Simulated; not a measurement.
# NBiCa3, r2SCAN: a self-consistent calculation at fixed positions

Program: an electronic-structure code (development build), plane waves with its own PAW datasets. The cell is a known structure type with other elements put in, at an estimated volume, with no exact symmetry. It was generated, and needn't be a real material.

## Input

Lengths are in Å, energies in eV and positions fractional. Keys for the starting density, mixing and convergence are left out.

```yaml
crystal:
  lattice:
    - [4.79056559, 0.07014397, 0.10853947]
    - [0.07014397, 4.8440328, -0.05258726]
    - [0.10853947, -0.05258726, 5.00821077]
  atoms:
    - { symbol: "N", position: [0.544133, 0.528054, 0.473002] }
    - { symbol: Bi, position: [0.946843, 0.991265, 0.040565] }
    - { symbol: Ca, position: [0.051372, 0.515155, 0.500376] }
    - { symbol: Ca, position: [0.425605, 0.01826, 0.490768] }
    - { symbol: Ca, position: [0.501308, 0.494326, 0.964103] }
kpoints:
  mp_grid: { grid: [4, 4, 4], shift: [0.0, 0.5, 0.5] }
magnetization:
  spin_polarized: false
scf:
  occupations: { method: fermi_dirac }
  lower_state_search: "off"
hamiltonian:
  pseudopotentials: { kind: paw }
  xc: r2scan
basis:
  ecutwfc: 500
```

## Result

- Free energy: -18265.7608 eV per cell, -3653.1522 eV per atom (its zero depends on the PAW datasets)
- Energy extrapolated to zero smearing: -18265.7607 eV per cell
- Valence electrons: 50
- k-points at the start of the run: 32
- Spin: not polarised

Electrons near each atom are the smooth valence density's integral over a sphere (radii in Å: N 1.02, Bi 1.40, Ca 1.40). The spheres may overlap, only waves up to 11 Å⁻¹ are summed, and the values aren't ionic charges.

| Atom | Electrons |
|---|---|
| N 1 | 4.76 |
| Bi 2 | 13.03 |
| Ca 3 | 8.58 |
| Ca 4 | 8.53 |
| Ca 5 | 8.49 |

Long-wave Fourier components of the smooth valence density, as the integral over the cell of the density times exp(-iG·r), in electrons:

| h k l | d, Å | Re | Im |
|---|---|---|---|
| 0 0 1 | 5.003 | -1.09 | -2.48 |
| 0 1 0 | 4.842 | -0.61 | 1.05 |
| 1 0 0 | 4.785 | -0.69 | -0.69 |
| 1 0 1 | 3.538 | 6.71 | 4.14 |
| 0 1 -1 | 3.519 | 6.63 | 3.15 |
| 1 1 0 | 3.455 | 6.83 | 2.25 |
| 0 1 1 | 3.441 | 6.95 | -3.72 |
| 1 0 -1 | 3.384 | 4.91 | 9.08 |
| 1 -1 0 | 3.354 | 7.53 | -0.19 |
| 1 1 1 | 2.865 | 19.2 | 3.27 |
| 1 -1 1 | 2.848 | 18.8 | 2.91 |
| 1 1 -1 | 2.822 | 18.3 | 4.70 |
| 1 -1 -1 | 2.727 | 17.4 | 4.48 |
| 0 0 2 | 2.502 | 22.0 | 0.50 |

This state isn't known to be the ground state.
